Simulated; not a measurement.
# Au4Be4, a composed functional: a self-consistent calculation at fixed positions

Program: an electronic-structure code (development build), plane waves with its own PAW datasets. The cell is strained, with displaced atoms. It was generated, and needn't be a real material.

## Input

Lengths are in Å, energies in eV and positions fractional. Keys for the starting density, mixing and convergence are left out.

```yaml
crystal:
  lattice:
    - [4.84652, -0.000848, -0.037834]
    - [-0.000848, 4.805614, 0.011604]
    - [-0.037834, 0.011604, 4.781541]
  atoms:
    - { symbol: Au, position: [0.10289, 0.14315, 0.170843] }
    - { symbol: Au, position: [0.345709, 0.832124, 0.667312] }
    - { symbol: Au, position: [0.646092, 0.354196, 0.859883] }
    - { symbol: Au, position: [0.86933, 0.649095, 0.361758] }
    - { symbol: Be, position: [0.84731, 0.834685, 0.816689] }
    - { symbol: Be, position: [0.663921, 0.147784, 0.354908] }
    - { symbol: Be, position: [0.327168, 0.667931, 0.16902] }
    - { symbol: Be, position: [0.136867, 0.353517, 0.644213] }
kpoints:
  mp_grid: { grid: [4, 4, 4], shift: [0.5, 0.5, 0.0] }
magnetization:
  spin_polarized: false
scf:
  occupations: { method: gaussian, width: 0.0227 }
  lower_state_search: "off"
hamiltonian:
  pseudopotentials: { kind: paw }
  xc: { exchange: { slater: 0.14, rpw86: 0.86 }, correlation: pbe }
basis:
  ecutwfc: 420
```

## Result

- Free energy: -53033.6692 eV per cell, -6629.2087 eV per atom (its zero depends on the PAW datasets)
- Energy extrapolated to zero smearing: -53033.6687 eV per cell
- Valence electrons: 84
- k-points at the start of the run: 32
- Spin: not polarised

Electrons near each atom are the smooth valence density's integral over a sphere (radii in Å: Au 1.40, Be 1.31). The spheres may overlap, only waves up to 11 Å⁻¹ are summed, and the values aren't ionic charges.

| Atom | Electrons |
|---|---|
| Au 1 | 17.98 |
| Au 2 | 17.95 |
| Au 3 | 17.91 |
| Au 4 | 18.03 |
| Be 5 | 1.89 |
| Be 6 | 1.83 |
| Be 7 | 1.80 |
| Be 8 | 1.87 |

Long-wave Fourier components of the smooth valence density, as its integral over the cell times exp(-iG·r), in electrons:

| h k l | d, Å | Re | Im |
|---|---|---|---|
| 1 0 0 | 4.846 | 5.08 | 1.59 |
| 0 1 0 | 4.806 | -1.32 | 1.70 |
| 0 0 1 | 4.781 | -0.84 | 0.02 |
| 1 0 -1 | 3.430 | -3.76 | 28.9 |
| 1 -1 0 | 3.413 | -1.59 | -19.5 |
| 1 1 0 | 3.412 | 6.07 | -21.7 |
| 0 1 1 | 3.398 | -2.25 | -24.2 |
| 0 1 -1 | 3.381 | 3.43 | -20.5 |
| 1 0 1 | 3.377 | -0.69 | -24.8 |
| 1 -1 -1 | 2.797 | 5.94 | 22.4 |
| 1 1 -1 | 2.787 | 12.1 | -20.8 |
| 1 1 1 | 2.767 | 11.8 | 18.2 |
| 1 -1 1 | 2.759 | 9.04 | -20.3 |
| 2 0 0 | 2.423 | -4.23 | 0.02 |

This state isn't known to be the ground state.
